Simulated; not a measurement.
# O6W2, PBE: a self-consistent calculation at fixed positions

Program: an electronic-structure code (development build), plane waves with its own PAW datasets. The cell is strained, with displaced atoms. It was generated, and needn't be a real material.

## Input

Lengths are in Å, energies in eV and positions fractional. Keys for the starting density, mixing and convergence are left out.

```yaml
crystal:
  lattice:
    - [5.58530218, -0.04917386, -0.16898037]
    - [-0.04917386, 5.53337828, 0.06820936]
    - [-0.11385957, 0.0459597, 3.67608835]
  atoms:
    - { symbol: O, position: [0.24134662, 0.25323279, 0.45842804] }
    - { symbol: O, position: [0.74079771, 0.73754314, 0.51720825] }
    - { symbol: W, position: [0.23612509, 0.25736409, 0.89710038] }
    - { symbol: W, position: [0.74313053, 0.74791705, 0.07832852] }
    - { symbol: O, position: [0.00404514, 0.00477787, 0.01138642] }
    - { symbol: O, position: [0.51556695, 0.00435205, 0.0122158] }
    - { symbol: O, position: [0.4985433, 0.4906355, 0.99376572] }
    - { symbol: O, position: [0.99664859, 0.50081451, 0.99228546] }
kpoints:
  mp_grid: { grid: [3, 3, 5], shift: [0.5, 0.0, 0.5] }
magnetization:
  spin_polarized: false
scf:
  occupations: { method: fermi_dirac }
  lower_state_search: "off"
hamiltonian:
  pseudopotentials: { kind: paw }
  xc: pbe
basis:
  ecutwfc: 420
```

## Result

- Free energy: -24174.2960 eV per cell, -3021.7870 eV per atom (its zero depends on the PAW datasets)
- Energy extrapolated to zero smearing: -24174.2955 eV per cell
- Valence electrons: 64
- k-points at the start of the run: 23
- Spin: not polarised

Electrons near each atom are the smooth valence density's integral over a sphere (radii in Å: O 0.95, W 1.40). The spheres may overlap, only waves up to 11 Å⁻¹ are summed, and the values aren't ionic charges.

| Atom | Electrons |
|---|---|
| O 1 | 6.04 |
| O 2 | 6.04 |
| W 3 | 13.72 |
| W 4 | 13.74 |
| O 5 | 5.70 |
| O 6 | 5.67 |
| O 7 | 5.73 |
| O 8 | 5.69 |

Long-wave Fourier components of the smooth valence density, as its integral over the cell times exp(-iG·r), in electrons:

| h k l | d, Å | Re | Im |
|---|---|---|---|
| 1 0 0 | 5.577 | 0.47 | 0.51 |
| 0 1 0 | 5.532 | -1.18 | -0.62 |
| 1 -1 0 | 3.960 | 28.1 | 1.79 |
| 1 1 0 | 3.895 | -27.8 | -1.11 |
| 0 0 1 | 3.670 | 24.5 | 0.06 |
| 1 0 -1 | 3.155 | -6.11 | 0.36 |
| 0 1 1 | 3.093 | 6.32 | -1.25 |
| 0 1 -1 | 3.025 | -6.04 | 1.24 |
| 1 0 1 | 2.984 | 6.31 | 1.35 |
| 2 0 0 | 2.788 | -4.45 | -3.50 |
| 1 -1 -1 | 2.777 | 2.79 | 0.53 |
| 0 2 0 | 2.766 | -4.43 | -0.05 |
| 1 1 -1 | 2.706 | -2.36 | 0.86 |
| 1 1 1 | 2.638 | -2.19 | 0.47 |

This state isn't known to be the ground state.
